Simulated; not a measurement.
# SeHo, r2SCAN +U: a self-consistent calculation at fixed positions

Program: an electronic-structure code (development build), plane waves with its own PAW datasets. The cell is a known structure type with other elements put in, at an estimated volume. It was generated, and needn't be a real material.

## Input

Lengths are in Å, energies in eV and positions fractional. Keys for the starting density, mixing and convergence are left out.

```yaml
crystal:
  lattice:
    - [0.0, 2.815047, 2.815047]
    - [2.815047, 0.0, 2.815047]
    - [2.815047, 2.815047, 0.0]
  atoms:
    - { symbol: Se, position: [0.5, 0.5, 0.5] }
    - { symbol: Ho, position: [0.0, 0.0, 0.0] }
kpoints:
  mp_grid: { grid: [6, 6, 6], shift: [0.0, 0.0, 0.0] }
magnetization:
  spin_polarized: false
scf:
  occupations: { method: cold, width: 0.059 }
hamiltonian:
  pseudopotentials: { kind: paw }
  xc: r2scan
  hubbard:
    projectors: all-electron-ortho-atomic
    sites: [{ species: Ho, l: f, u: 4.99, j: 0.52 }]
basis:
  ecutwfc: 500
```

## Result

- Free energy: -16808.7451 eV per cell, -8404.3726 eV per atom (its zero depends on the PAW datasets)
- Energy extrapolated to zero smearing: -16808.7449 eV per cell
- Valence electrons: 37
- k-points at the start of the run: 112 (the crystal's symmetry wasn't imposed)
- Spin: not polarised

Electrons near each atom are the smooth valence density's integral over a sphere (radii in Å: Se 1.40, Ho 1.40). The spheres may overlap, only waves up to 11 Å⁻¹ are summed, and the values aren't ionic charges.

| Atom | Electrons |
|---|---|
| Se 1 | 15.31 |
| Ho 2 | 19.00 |

Eigenvalues of the Hubbard occupation matrices (for one spin):

- Ho 2 4f: 0.01 0.27 0.99 0.99 1.00 1.00 1.00

Long-wave Fourier components of the smooth valence density, as its integral over the cell times exp(-iG·r), in electrons:

| h k l | d, Å | Re | Im |
|---|---|---|---|
| 0 0 1 | 3.251 | 2.76 | 0.00 |
| 0 1 0 | 3.251 | 2.76 | 0.00 |
| 1 0 0 | 3.251 | 2.76 | 0.00 |
| 1 1 1 | 3.251 | 2.76 | 0.00 |
| 0 1 1 | 2.815 | 23.5 | 0.00 |
| 1 0 1 | 2.815 | 23.5 | 0.00 |
| 1 1 0 | 2.815 | 23.5 | 0.00 |
| 0 1 -1 | 1.990 | 17.1 | 0.00 |
| 1 0 -1 | 1.990 | 17.1 | 0.00 |
| 1 1 2 | 1.990 | 17.1 | 0.00 |
| 1 2 1 | 1.990 | 17.0 | 0.00 |
| 1 -1 0 | 1.990 | 17.0 | 0.00 |
| 2 1 1 | 1.990 | 17.0 | 0.00 |
| 0 1 2 | 1.698 | 1.04 | 0.00 |

This state isn't known to be the ground state.
